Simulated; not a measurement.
# O8Hg4Si2, PBE: a self-consistent calculation at fixed positions

Program: an electronic-structure code (development build), plane waves with its own PAW datasets. The cell is a known structure type with other elements put in, then strained and with its atoms displaced. It was generated, and needn't be a real material.

## Input

Lengths are in Å, energies in eV and positions fractional. Keys for the starting density, mixing and convergence are left out.

```yaml
crystal:
  lattice:
    - [5.548745, 0.015689, 0.027051]
    - [0.027972, 9.970593, 0.097151]
    - [0.015574, 0.031372, 3.176376]
  atoms:
    - { symbol: O, position: [0.368727, 0.300923, 0.954541] }
    - { symbol: O, position: [0.651929, 0.676613, 0.033995] }
    - { symbol: O, position: [0.871482, 0.17814, 0.945942] }
    - { symbol: O, position: [0.144839, 0.810611, 0.026158] }
    - { symbol: Hg, position: [0.033059, 0.334916, 0.5576] }
    - { symbol: Hg, position: [0.952758, 0.674976, 0.416482] }
    - { symbol: Hg, position: [0.544966, 0.175195, 0.458229] }
    - { symbol: Hg, position: [0.443975, 0.820996, 0.571105] }
    - { symbol: Si, position: [0.057683, 0.988675, 0.995204] }
    - { symbol: Si, position: [0.503199, 0.447379, 0.966234] }
    - { symbol: O, position: [0.234743, 0.086466, 0.404158] }
    - { symbol: O, position: [0.787755, 0.942489, 0.504334] }
    - { symbol: O, position: [0.678866, 0.460131, 0.56684] }
    - { symbol: O, position: [0.329322, 0.567796, 0.571572] }
kpoints:
  mp_grid: { grid: [3, 2, 6], shift: [0.0, 0.0, 0.0] }
magnetization:
  spin_polarized: false
scf:
  occupations: { method: fermi_dirac }
  lower_state_search: "off"
hamiltonian:
  pseudopotentials: { kind: paw }
  xc: pbe
basis:
  ecutwfc: 420
```

## Result

- Free energy: -61052.2342 eV per cell, -4360.8739 eV per atom (its zero depends on the PAW datasets)
- Energy extrapolated to zero smearing: -61052.2097 eV per cell
- Valence electrons: 136
- k-points at the start of the run: 20
- Spin: not polarised

Electrons near each atom are the smooth valence density's integral over a sphere (radii in Å: O 0.95, Hg 1.40, Si 1.40). The spheres may overlap, only waves up to 11 Å⁻¹ are summed, and the values aren't ionic charges.

| Atom | Electrons |
|---|---|
| O 1 | 5.81 |
| O 2 | 5.53 |
| O 3 | 5.54 |
| O 4 | 5.69 |
| Hg 5 | 18.53 |
| Hg 6 | 18.64 |
| Hg 7 | 18.79 |
| Hg 8 | 18.54 |
| Si 9 | 3.55 |
| Si 10 | 5.29 |
| O 11 | 5.67 |
| O 12 | 5.49 |
| O 13 | 5.79 |
| O 14 | 5.50 |

Long-wave Fourier components of the smooth valence density, as its integral over the cell times exp(-iG·r), in electrons:

| h k l | d, Å | Re | Im |
|---|---|---|---|
| 0 1 0 | 9.969 | -1.54 | -0.18 |
| 1 0 0 | 5.548 | -2.50 | -0.29 |
| 0 2 0 | 4.984 | -33.7 | -2.07 |
| 1 1 0 | 4.859 | -12.8 | -0.98 |
| 1 -1 0 | 4.837 | -13.5 | -3.38 |
| 1 2 0 | 3.718 | 10.9 | 4.55 |
| 1 -2 0 | 3.698 | -11.5 | 0.73 |
| 0 3 0 | 3.323 | -2.44 | -2.43 |
| 0 0 1 | 3.176 | -44.9 | 3.17 |
| 0 1 1 | 3.043 | 5.14 | -3.39 |
| 0 1 -1 | 3.009 | -2.96 | 4.64 |
| 1 3 0 | 2.858 | 36.3 | 0.35 |
| 1 -3 0 | 2.844 | 40.6 | 5.30 |
| 2 0 0 | 2.774 | 24.5 | 4.40 |

This state isn't known to be the ground state.
